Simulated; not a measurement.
# Ge2Ag2La2, r2SCAN: a self-consistent calculation at fixed positions

Program: an electronic-structure code (development build), plane waves with its own PAW datasets. The cell is a known structure type with other elements put in, at an estimated volume, with no exact symmetry. It was generated, and needn't be a real material.

## Input

Lengths are in Å, energies in eV and positions fractional. Keys for the starting density, mixing and convergence are left out.

```yaml
crystal:
  lattice:
    - [2.30022472, 3.99476775, 0.00044823]
    - [-2.29547532, 3.99202576, 0.00184351]
    - [-0.00241619, 0.00229275, 7.99386297]
  atoms:
    - { symbol: Ge, position: [0.34108, 0.371945, 0.462892] }
    - { symbol: Ge, position: [0.68031, 0.627638, 0.93041] }
    - { symbol: Ag, position: [0.343856, 0.337552, 0.988518] }
    - { symbol: Ag, position: [0.708124, 0.650476, 0.522866] }
    - { symbol: La, position: [0.986373, 0.998262, 0.234317] }
    - { symbol: La, position: [0.924673, 0.996799, 0.751512] }
kpoints:
  mp_grid: { grid: [5, 5, 3], shift: [0.5, 0.5, 0.5] }
magnetization:
  spin_polarized: false
scf:
  occupations: { method: fermi_dirac }
  lower_state_search: "off"
hamiltonian:
  pseudopotentials: { kind: paw }
  xc: r2scan
basis:
  ecutwfc: 500
```

## Result

- Free energy: -36346.5256 eV per cell, -6057.7543 eV per atom (its zero depends on the PAW datasets)
- Energy extrapolated to zero smearing: -36346.5177 eV per cell
- Valence electrons: 88
- k-points at the start of the run: 38
- Spin: not polarised

Electrons near each atom are the smooth valence density's integral over a sphere (radii in Å: Ge 1.40, Ag 1.40, La 1.40). The spheres may overlap, only waves up to 11 Å⁻¹ are summed, and the values aren't ionic charges.

| Atom | Electrons |
|---|---|
| Ge 1 | 12.95 |
| Ge 2 | 13.06 |
| Ag 3 | 18.22 |
| Ag 4 | 18.20 |
| La 5 | 8.11 |
| La 6 | 8.23 |

Long-wave Fourier components of the smooth valence density, as the integral over the cell of the density times exp(-iG·r), in electrons:

| h k l | d, Å | Re | Im |
|---|---|---|---|
| 0 0 1 | 7.994 | 0.22 | 6.45 |
| 0 0 2 | 3.997 | 34.6 | 10.6 |
| 1 1 0 | 3.993 | -11.2 | 5.85 |
| 1 0 0 | 3.985 | -12.0 | 5.98 |
| 0 1 0 | 3.981 | -20.4 | -0.47 |
| 1 1 1 | 3.573 | 7.83 | 1.25 |
| 1 1 -1 | 3.572 | -2.96 | 7.86 |
| 1 0 -1 | 3.567 | 7.14 | -5.50 |
| 1 0 1 | 3.566 | -11.4 | -9.72 |
| 0 1 1 | 3.565 | -4.05 | -12.0 |
| 0 1 -1 | 3.563 | 7.74 | -5.83 |
| 1 1 2 | 2.826 | -24.5 | -0.36 |
| 1 1 -2 | 2.824 | -21.3 | 5.13 |
| 1 0 -2 | 2.822 | -25.1 | 3.83 |

This state isn't known to be the ground state.
